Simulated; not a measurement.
# Yb2As4, r2SCAN +U: a self-consistent calculation at fixed positions

Program: an electronic-structure code (development build), plane waves with its own PAW datasets. The cell is a known structure type with other elements put in, at an estimated volume. It was generated, and needn't be a real material.

## Input

Lengths are in Å, energies in eV and positions fractional. Keys for the starting density, mixing and convergence are left out.

```yaml
crystal:
  lattice:
    - [5.718154, 0.0, 0.0]
    - [0.0, 6.540769, 0.0]
    - [0.0, 0.0, 3.183421]
  atoms:
    - { symbol: Yb, position: [0.0, 0.0, 0.0] }
    - { symbol: Yb, position: [0.5, 0.5, 0.5] }
    - { symbol: As, position: [0.1701, 0.3671, 0.0] }
    - { symbol: As, position: [0.8299, 0.6329, 0.0] }
    - { symbol: As, position: [0.6701, 0.1329, 0.5] }
    - { symbol: As, position: [0.3299, 0.8671, 0.5] }
kpoints:
  mp_grid: { grid: [3, 3, 6], shift: [0.5, 0.0, 0.0] }
magnetization:
  spin_polarized: false
scf:
  occupations: { method: fermi_dirac }
hamiltonian:
  pseudopotentials: { kind: paw }
  xc: r2scan
  hubbard:
    projectors: all-electron-ortho-atomic
    sites: [{ species: Yb, l: f, u_eff: 3.86 }]
basis:
  ecutwfc: 500
```

## Result

- Free energy: -47068.8769 eV per cell, -7844.8128 eV per atom (its zero depends on the PAW datasets)
- Energy extrapolated to zero smearing: -47068.8295 eV per cell
- Valence electrons: 108
- k-points at the start of the run: 16
- Spin: not polarised

Electrons near each atom are the smooth valence density's integral over a sphere (radii in Å: Yb 1.40, As 1.40). The spheres may overlap, only waves up to 11 Å⁻¹ are summed, and the values aren't ionic charges.

| Atom | Electrons |
|---|---|
| Yb 1 | 22.61 |
| Yb 2 | 22.61 |
| As 3 | 14.22 |
| As 4 | 14.22 |
| As 5 | 14.22 |
| As 6 | 14.22 |

Eigenvalues of the Hubbard occupation matrices (for one spin):

- Yb 1 4f: 0.95 0.95 0.98 0.99 0.99 0.99 1.00
- Yb 2 4f: 0.95 0.95 0.98 0.99 0.99 0.99 1.00

Long-wave Fourier components of the smooth valence density, as its integral over the cell times exp(-iG·r), in electrons:

| h k l | d, Å | Re | Im |
|---|---|---|---|
| 1 1 0 | 4.305 | 23.5 | 0.00 |
| 1 -1 0 | 4.305 | 23.5 | 0.00 |
| 0 2 0 | 3.270 | 30.4 | 0.00 |
| 0 1 1 | 2.862 | 5.88 | 0.00 |
| 0 1 -1 | 2.862 | 5.88 | 0.00 |
| 2 0 0 | 2.859 | 11.0 | 0.00 |
| 1 2 0 | 2.839 | 33.9 | 0.00 |
| 1 -2 0 | 2.839 | -33.9 | 0.00 |
| 1 0 1 | 2.781 | 49.9 | 0.00 |
| 1 0 -1 | 2.781 | 49.9 | 0.00 |
| 2 1 0 | 2.620 | -22.9 | 0.00 |
| 2 -1 0 | 2.620 | 22.9 | 0.00 |
| 1 1 1 | 2.560 | -23.3 | 0.00 |
| 1 1 -1 | 2.560 | -23.3 | 0.00 |

This state isn't known to be the ground state.
